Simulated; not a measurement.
# Au4K2, PBE: a self-consistent calculation at fixed positions

Program: an electronic-structure code (development build), plane waves with its own PAW datasets. The cell is a known structure type with other elements put in, then strained and with its atoms displaced. It was generated, and needn't be a real material.

## Input

Lengths are in Å, energies in eV and positions fractional. Keys for the starting density, mixing and convergence are left out.

```yaml
crystal:
  lattice:
    - [0.021489, 4.70144, 0.004179]
    - [3.688663, -2.330303, 3.98739]
    - [3.728276, 2.364035, -4.004129]
  atoms:
    - { symbol: Au, position: [0.267753, 0.303893, 0.075122] }
    - { symbol: Au, position: [0.364972, 0.852522, 0.690916] }
    - { symbol: Au, position: [0.676351, 0.067521, 0.243923] }
    - { symbol: Au, position: [0.638232, 0.728033, 0.962784] }
    - { symbol: K, position: [0.912142, 0.694406, 0.336111] }
    - { symbol: K, position: [0.012936, 0.311166, 0.696429] }
kpoints:
  mp_grid: { grid: [5, 4, 4], shift: [0.5, 0.0, 0.0] }
magnetization:
  spin_polarized: false
scf:
  occupations: { method: fermi_dirac, width: 0.14 }
  lower_state_search: "off"
hamiltonian:
  pseudopotentials: { kind: paw }
  xc: pbe
basis:
  ecutwfc: 420
```

## Result

- Free energy: -55671.9496 eV per cell, -9278.6583 eV per atom (its zero depends on the PAW datasets)
- Energy extrapolated to zero smearing: -55671.9051 eV per cell
- Valence electrons: 94
- k-points at the start of the run: 42
- Spin: not polarised

Electrons near each atom are the smooth valence density's integral over a sphere (radii in Å: Au 1.40, K 1.40). The spheres may overlap, only waves up to 11 Å⁻¹ are summed, and the values aren't ionic charges.

| Atom | Electrons |
|---|---|
| Au 1 | 18.01 |
| Au 2 | 17.83 |
| Au 3 | 18.15 |
| Au 4 | 18.15 |
| K 5 | 7.96 |
| K 6 | 7.93 |

Long-wave Fourier components of the smooth valence density, as its integral over the cell times exp(-iG·r), in electrons:

| h k l | d, Å | Re | Im |
|---|---|---|---|
| 0 0 1 | 5.450 | 18.9 | -4.08 |
| 0 1 0 | 5.425 | 11.7 | 7.20 |
| 1 0 0 | 4.056 | -15.3 | 1.50 |
| 1 -1 1 | 4.050 | 26.0 | 2.82 |
| 0 1 -1 | 3.998 | 8.57 | -0.11 |
| 1 0 1 | 3.987 | 5.12 | -1.76 |
| 1 -1 0 | 3.954 | 0.04 | 20.8 |
| 0 1 1 | 3.708 | -21.6 | -7.13 |
| 1 -1 2 | 2.824 | 39.4 | 3.13 |
| 1 1 0 | 2.822 | -21.4 | -4.50 |
| 1 0 -1 | 2.817 | -22.4 | 2.65 |
| 1 -2 1 | 2.806 | 8.60 | 5.29 |
| 1 0 2 | 2.749 | -21.9 | 0.20 |
| 1 1 1 | 2.744 | 17.1 | 6.86 |

This state isn't known to be the ground state.
